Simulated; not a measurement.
# Cm2O2, PBE: a self-consistent calculation at fixed positions

Program: an electronic-structure code (development build), plane waves with its own PAW datasets. The cell is strained, with displaced atoms. It was generated, and needn't be a real material.

## Input

Lengths are in Å, energies in eV and positions fractional. Keys for the starting density, mixing and convergence are left out.

```yaml
crystal:
  lattice:
    - [-2.516155, 0.042382, 2.469274]
    - [2.505209, -0.009956, 2.458328]
    - [-0.052339, 5.08547, 0.032426]
  atoms:
    - { symbol: Cm, position: [0.945491, 0.968519, 0.002198], spin: 7, spin_axis: [-0.32528, 0.89128, 0.31593] }
    - { symbol: Cm, position: [0.484965, 0.464964, 0.572211], spin: 7, spin_axis: [-0.31296, -0.89758, 0.31049] }
    - { symbol: O, position: [0.978184, 0.021673, 0.51596] }
    - { symbol: O, position: [0.482434, 0.449122, 0.970689] }
kpoints:
  mp_grid: { grid: [5, 5, 4], shift: [0.0, 0.5, 0.5] }
magnetization:
  noncollinear: true
  spin_orbit: false
scf:
  occupations: { method: fermi_dirac }
hamiltonian:
  pseudopotentials: { kind: paw }
  xc: pbe
basis:
  ecutwfc: 420
```

## Result

- Free energy: -33527.7184 eV per cell, -8381.9296 eV per atom (its zero depends on the PAW datasets)
- Energy extrapolated to zero smearing: -33527.6683 eV per cell
- Valence electrons: 48
- k-points at the start of the run: 50
- Spin: spinor wavefunctions
- Total spin moment of the cell: about (0.0, 0.4, 0.0) μB

Electrons near each atom are the smooth valence density's integral over a sphere (radii in Å: Cm 1.40, O 0.95). The spheres may overlap, only waves up to 11 Å⁻¹ are summed, and the values aren't ionic charges. The spin moments are the program's own, under a smooth weight round each atom that overlaps its neighbours', so an atom can show some of a neighbour's spin and they needn't add up to the total.

| Atom | Electrons | Spin moment (x, y, z), μB |
|---|---|---|
| Cm 1 | 15.57 | -0.04, 5.97, 0.02 |
| Cm 2 | 15.78 | 0.05, -5.79, -0.03 |
| O 3 | 5.65 | 0.00, -0.08, 0.00 |
| O 4 | 5.76 | 0.00, -0.05, 0.00 |

Long-wave Fourier components of the smooth valence density, as the integral over the cell of the density times exp(-iG·r), in electrons:

| h k l | d, Å | Re | Im |
|---|---|---|---|
| 0 0 1 | 5.084 | 1.32 | 7.56 |
| 1 0 0 | 3.524 | -0.63 | 2.83 |
| 0 1 0 | 3.509 | 0.25 | -2.44 |
| 1 0 1 | 2.929 | 9.07 | -1.71 |
| 0 1 -1 | 2.895 | 7.65 | 7.30 |
| 0 1 1 | 2.881 | 9.99 | -1.52 |
| 1 0 -1 | 2.865 | 7.89 | 7.27 |
| 0 0 2 | 2.542 | 20.4 | -5.80 |
| 1 -1 0 | 2.510 | 23.1 | 0.39 |
| 1 1 0 | 2.464 | 21.2 | 7.89 |
| 1 -1 1 | 2.270 | 1.09 | 3.83 |
| 1 -1 -1 | 2.233 | 0.25 | -3.64 |
| 1 1 1 | 2.228 | -1.43 | 6.52 |
| 1 1 -1 | 2.206 | 0.74 | -0.54 |

This state isn't known to be the ground state. An open f shell has many self-consistent states, and a run often ends in a higher one.
